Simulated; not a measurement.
# Ag2K4F8N, PBE: a self-consistent calculation at fixed positions

Program: an electronic-structure code (development build), plane waves with its own PAW datasets. The cell is a crystal's, with a point defect. It was generated, and needn't be a real material.

## Input

Lengths are in Å, energies in eV and positions fractional. Keys for the starting density, mixing and convergence are left out.

```yaml
crystal:
  lattice:
    - [6.410332, -0.253832, 0.021519]
    - [3.4645, -6.717306, -0.012801]
    - [-0.022403, -0.024008, -6.714638]
  atoms:
    - { symbol: Ag, position: [0.496819, 0.005725, 0.50141] }
    - { symbol: Ag, position: [0.001768, 0.998427, 0.99737] }
    - { symbol: K, position: [0.145106, 0.713318, 0.478304] }
    - { symbol: K, position: [0.364442, 0.283161, 0.981055] }
    - { symbol: K, position: [0.855022, 0.287681, 0.519555] }
    - { symbol: K, position: [0.647711, 0.710349, 0.016955] }
    - { symbol: F, position: [0.657624, 0.67976, 0.425672] }
    - { symbol: F, position: [0.836152, 0.329701, 0.926338] }
    - { symbol: F, position: [0.343889, 0.322445, 0.570355] }
    - { symbol: F, position: [0.164692, 0.669446, 0.068535] }
    - { symbol: F, position: [0.271364, 0.946196, 0.747923] }
    - { symbol: F, position: [0.228657, 0.055008, 0.255506] }
    - { symbol: F, position: [0.716965, 0.061131, 0.250979] }
    - { symbol: F, position: [0.775194, 0.946262, 0.748721] }
    - { symbol: "N", position: [0.579204, 0.671831, 0.634297] }
kpoints:
  mp_grid: { grid: [3, 3, 3], shift: [0.0, 0.5, 0.5] }
magnetization:
  spin_polarized: false
scf:
  occupations: { method: fermi_dirac }
  lower_state_search: "off"
hamiltonian:
  pseudopotentials: { kind: paw }
  xc: pbe
basis:
  ecutwfc: 420
```

## Result

- Free energy: -28183.7053 eV per cell, -1878.9137 eV per atom (its zero depends on the PAW datasets)
- Energy extrapolated to zero smearing: -28183.5446 eV per cell
- Valence electrons: 135
- k-points at the start of the run: 14
- Spin: not polarised

Electrons near each atom are the smooth valence density's integral over a sphere (radii in Å: Ag 1.40, K 1.40, F 0.96, N 1.02). The spheres may overlap, only waves up to 11 Å⁻¹ are summed, and the values aren't ionic charges.

| Atom | Electrons |
|---|---|
| Ag 1 | 17.90 |
| Ag 2 | 17.77 |
| K 3 | 7.83 |
| K 4 | 7.81 |
| K 5 | 7.82 |
| K 6 | 7.83 |
| F 7 | 6.71 |
| F 8 | 6.63 |
| F 9 | 6.66 |
| F 10 | 6.64 |
| F 11 | 6.60 |
| F 12 | 6.64 |
| F 13 | 6.64 |
| F 14 | 6.63 |
| N 15 | 4.51 |

Long-wave Fourier components of the smooth valence density, as its integral over the cell times exp(-iG·r), in electrons:

| h k l | d, Å | Re | Im |
|---|---|---|---|
| 0 0 1 | 6.714 | -3.20 | 4.04 |
| 0 1 0 | 6.575 | 38.2 | 3.00 |
| 1 1 0 | 5.938 | 0.13 | -3.65 |
| 1 0 0 | 5.581 | -4.87 | 1.67 |
| 0 1 1 | 4.715 | 1.76 | -2.61 |
| 0 1 -1 | 4.680 | -1.16 | -0.28 |
| 1 1 -1 | 4.455 | 22.9 | 2.06 |
| 1 1 1 | 4.441 | 29.4 | 3.09 |
| 1 0 -1 | 4.312 | 30.8 | 1.52 |
| 1 0 1 | 4.272 | 26.9 | -2.44 |
| 1 2 0 | 3.756 | 3.18 | 2.60 |
| 1 -1 0 | 3.490 | 2.17 | 0.00 |
| 0 0 2 | 3.357 | 39.1 | -2.59 |
| 0 2 0 | 3.287 | 9.43 | -4.17 |

This state isn't known to be the ground state.
